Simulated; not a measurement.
# SrSb2O6, r2SCAN: a self-consistent calculation at fixed positions

Program: an electronic-structure code (development build), plane waves with its own PAW datasets. The cell matches entry 2009657 of the Crystallography Open Database, at 1.027 times its volume per atom.

## Input

Lengths are in Å, energies in eV and positions fractional. Keys for the starting density, mixing and convergence are left out.

```yaml
crystal:
  lattice:
    - [2.659557, 4.606485, 0.0]
    - [-2.659557, 4.606485, 0.0]
    - [0.0, 0.0, 5.413442]
  atoms:
    - { symbol: Sr, position: [0.0, 0.0, 0.0] }
    - { symbol: Sb, position: [0.33333, 0.33334, 0.5] }
    - { symbol: Sb, position: [0.66667, 0.66666, 0.5] }
    - { symbol: O, position: [0.3798, 0.6202, 0.3035] }
    - { symbol: O, position: [0.0, 0.3798, 0.3035] }
    - { symbol: O, position: [0.6202, 0.0, 0.3035] }
    - { symbol: O, position: [0.0, 0.6202, 0.6965] }
    - { symbol: O, position: [0.6202, 0.3798, 0.6965] }
    - { symbol: O, position: [0.3798, 0.0, 0.6965] }
kpoints:
  mp_grid: { grid: [4, 4, 4], shift: [0.0, 0.0, 0.5] }
magnetization:
  spin_polarized: false
scf:
  occupations: { method: fermi_dirac, width: 0.0194 }
  lower_state_search: "off"
hamiltonian:
  pseudopotentials: { kind: paw }
  xc: r2scan
basis:
  ecutwfc: 500
```

## Result

- Free energy: -19967.8494 eV per cell, -2218.6499 eV per atom (its zero depends on the PAW datasets)
- Energy extrapolated to zero smearing: -19967.8494 eV per cell
- Valence electrons: 76
- k-points at the start of the run: 10
- Spin: not polarised

Electrons near each atom are the smooth valence density's integral over a sphere (radii in Å: Sr 1.40, Sb 1.40, O 0.95). The spheres may overlap, only waves up to 11 Å⁻¹ are summed, and the values aren't ionic charges.

| Atom | Electrons |
|---|---|
| Sr 1 | 7.95 |
| Sb 2 | 14.05 |
| Sb 3 | 14.05 |
| O 4 | 5.82 |
| O 5 | 5.82 |
| O 6 | 5.82 |
| O 7 | 5.82 |
| O 8 | 5.82 |
| O 9 | 5.82 |

Long-wave Fourier components of the smooth valence density, as its integral over the cell times exp(-iG·r), in electrons:

| h k l | d, Å | Re | Im |
|---|---|---|---|
| 0 0 1 | 5.413 | -27.8 | 0.00 |
| 0 1 0 | 4.606 | -9.43 | 0.00 |
| 1 0 0 | 4.606 | -9.43 | 0.00 |
| 1 1 0 | 4.606 | -9.43 | 0.00 |
| 0 1 1 | 3.508 | 16.6 | 0.00 |
| 0 1 -1 | 3.508 | 16.6 | 0.00 |
| 1 0 1 | 3.508 | 16.6 | 0.00 |
| 1 0 -1 | 3.508 | 16.6 | 0.00 |
| 1 1 1 | 3.508 | 16.6 | 0.00 |
| 1 1 -1 | 3.508 | 16.6 | 0.00 |
| 0 0 2 | 2.707 | 0.43 | 0.00 |
| 1 2 0 | 2.660 | 8.07 | 0.00 |
| 1 -1 0 | 2.660 | 8.07 | 0.00 |
| 2 1 0 | 2.660 | 8.07 | 0.00 |

This state isn't known to be the ground state.
